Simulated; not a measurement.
# O2FZrCa, r2SCAN: a self-consistent calculation at fixed positions

Program: an electronic-structure code (development build), plane waves with its own PAW datasets. The cell is a crystal's, with a point defect. It was generated, and needn't be a real material.

## Input

Lengths are in Å, energies in eV and positions fractional. Keys for the starting density, mixing and convergence are left out.

```yaml
crystal:
  lattice:
    - [3.993155, -0.023366, -0.013284]
    - [-0.023366, 4.013344, -0.028229]
    - [-0.013284, -0.028229, 3.965453]
  atoms:
    - { symbol: O, position: [0.540975, 0.51658, 0.986747] }
    - { symbol: F, position: [0.011902, 0.485511, 0.5181] }
    - { symbol: O, position: [0.484531, 0.004517, 0.49353] }
    - { symbol: Zr, position: [0.482287, 0.518027, 0.487234] }
    - { symbol: Ca, position: [0.971646, 0.009697, 0.991752] }
kpoints:
  mp_grid: { grid: [5, 5, 5], shift: [0.5, 0.0, 0.5] }
magnetization:
  spin_polarized: false
scf:
  occupations: { method: fermi_dirac }
  lower_state_search: "off"
hamiltonian:
  pseudopotentials: { kind: paw }
  xc: r2scan
basis:
  ecutwfc: 500
```

## Result

- Free energy: -7969.9608 eV per cell, -1593.9922 eV per atom (its zero depends on the PAW datasets)
- Energy extrapolated to zero smearing: -7969.9190 eV per cell
- Valence electrons: 41
- k-points at the start of the run: 63
- Spin: not polarised

Electrons near each atom are the smooth valence density's integral over a sphere (radii in Å: O 0.95, F 0.96, Zr 1.40, Ca 1.40). The spheres may overlap, only waves up to 11 Å⁻¹ are summed, and the values aren't ionic charges.

| Atom | Electrons |
|---|---|
| O 1 | 5.83 |
| F 2 | 6.89 |
| O 3 | 5.82 |
| Zr 4 | 11.17 |
| Ca 5 | 8.41 |

Long-wave Fourier components of the smooth valence density, as its integral over the cell times exp(-iG·r), in electrons:

| h k l | d, Å | Re | Im |
|---|---|---|---|
| 0 1 0 | 4.013 | -6.88 | 0.30 |
| 1 0 0 | 3.993 | -5.24 | 0.75 |
| 0 0 1 | 3.965 | -6.91 | 0.65 |
| 1 -1 0 | 2.847 | 5.45 | 2.18 |
| 0 1 -1 | 2.841 | 7.26 | 0.53 |
| 1 0 -1 | 2.823 | 5.83 | 2.38 |
| 1 1 0 | 2.814 | 5.26 | -1.33 |
| 1 0 1 | 2.804 | 5.41 | 4.64 |
| 0 1 1 | 2.801 | 7.28 | -0.31 |
| 1 -1 1 | 2.318 | 11.9 | -0.95 |
| 1 1 -1 | 2.311 | 11.7 | -0.25 |
| 1 -1 -1 | 2.307 | 11.9 | -0.59 |
| 1 1 1 | 2.279 | 11.7 | -0.65 |
| 0 2 0 | 2.006 | 16.8 | -1.22 |

This state isn't known to be the ground state.
